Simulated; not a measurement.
# AgSbLi2, PBE with spin-orbit coupling: a self-consistent calculation at fixed positions

Program: an electronic-structure code (development build), plane waves with its own PAW datasets. The cell matches entry 1509445 of the Crystallography Open Database, at 1.005 times its volume per atom.

## Input

Lengths are in Å, energies in eV and positions fractional. Keys for the starting density, mixing and convergence are left out.

```yaml
crystal:
  lattice:
    - [0.0, 3.297237, 3.297237]
    - [3.297237, 0.0, 3.297237]
    - [3.297237, 3.297237, 0.0]
  atoms:
    - { symbol: Ag, position: [0.75, 0.75, 0.75] }
    - { symbol: Sb, position: [0.0, 0.0, 0.0] }
    - { symbol: Li, position: [0.25, 0.25, 0.25] }
    - { symbol: Li, position: [0.5, 0.5, 0.5] }
kpoints:
  mp_grid: { grid: [5, 5, 5], shift: [0.0, 0.0, 0.0] }
magnetization:
  noncollinear: true
  spin_orbit: true
scf:
  occupations: { method: fermi_dirac }
hamiltonian:
  pseudopotentials: { kind: paw_fr }
  xc: pbe
basis:
  ecutwfc: 420
```

## Result

- Free energy: -14490.9705 eV per cell, -3622.7426 eV per atom (its zero depends on the PAW datasets)
- Energy extrapolated to zero smearing: -14490.9663 eV per cell
- Valence electrons: 40
- k-points at the start of the run: 10
- Spin: spinor wavefunctions, with every site's spin moment under 0.01 μB

Electrons near each atom are the smooth valence density's integral over a sphere (radii in Å: Ag 1.40, Sb 1.40, Li 1.40). The spheres may overlap, only waves up to 11 Å⁻¹ are summed, and the values aren't ionic charges.

| Atom | Electrons |
|---|---|
| Ag 1 | 18.10 |
| Sb 2 | 13.21 |
| Li 3 | 2.69 |
| Li 4 | 2.59 |

Long-wave Fourier components of the smooth valence density, as its integral over the cell times exp(-iG·r), in electrons:

| h k l | d, Å | Re | Im |
|---|---|---|---|
| 0 0 1 | 3.807 | 8.52 | 12.5 |
| 0 1 0 | 3.807 | 8.52 | 12.5 |
| 1 0 0 | 3.807 | 8.52 | 12.5 |
| 1 1 1 | 3.807 | 8.52 | -12.5 |
| 0 1 1 | 3.297 | -3.87 | 0.00 |
| 1 0 1 | 3.297 | -3.87 | 0.00 |
| 1 1 0 | 3.297 | -3.87 | 0.00 |
| 0 1 -1 | 2.332 | 20.2 | 0.00 |
| 1 0 -1 | 2.332 | 20.2 | 0.00 |
| 1 1 2 | 2.332 | 20.2 | 0.00 |
| 1 -1 0 | 2.332 | 20.2 | 0.00 |
| 1 2 1 | 2.332 | 20.2 | 0.00 |
| 2 1 1 | 2.332 | 20.2 | 0.00 |
| 0 1 2 | 1.988 | 4.28 | -6.77 |

This state isn't known to be the ground state.
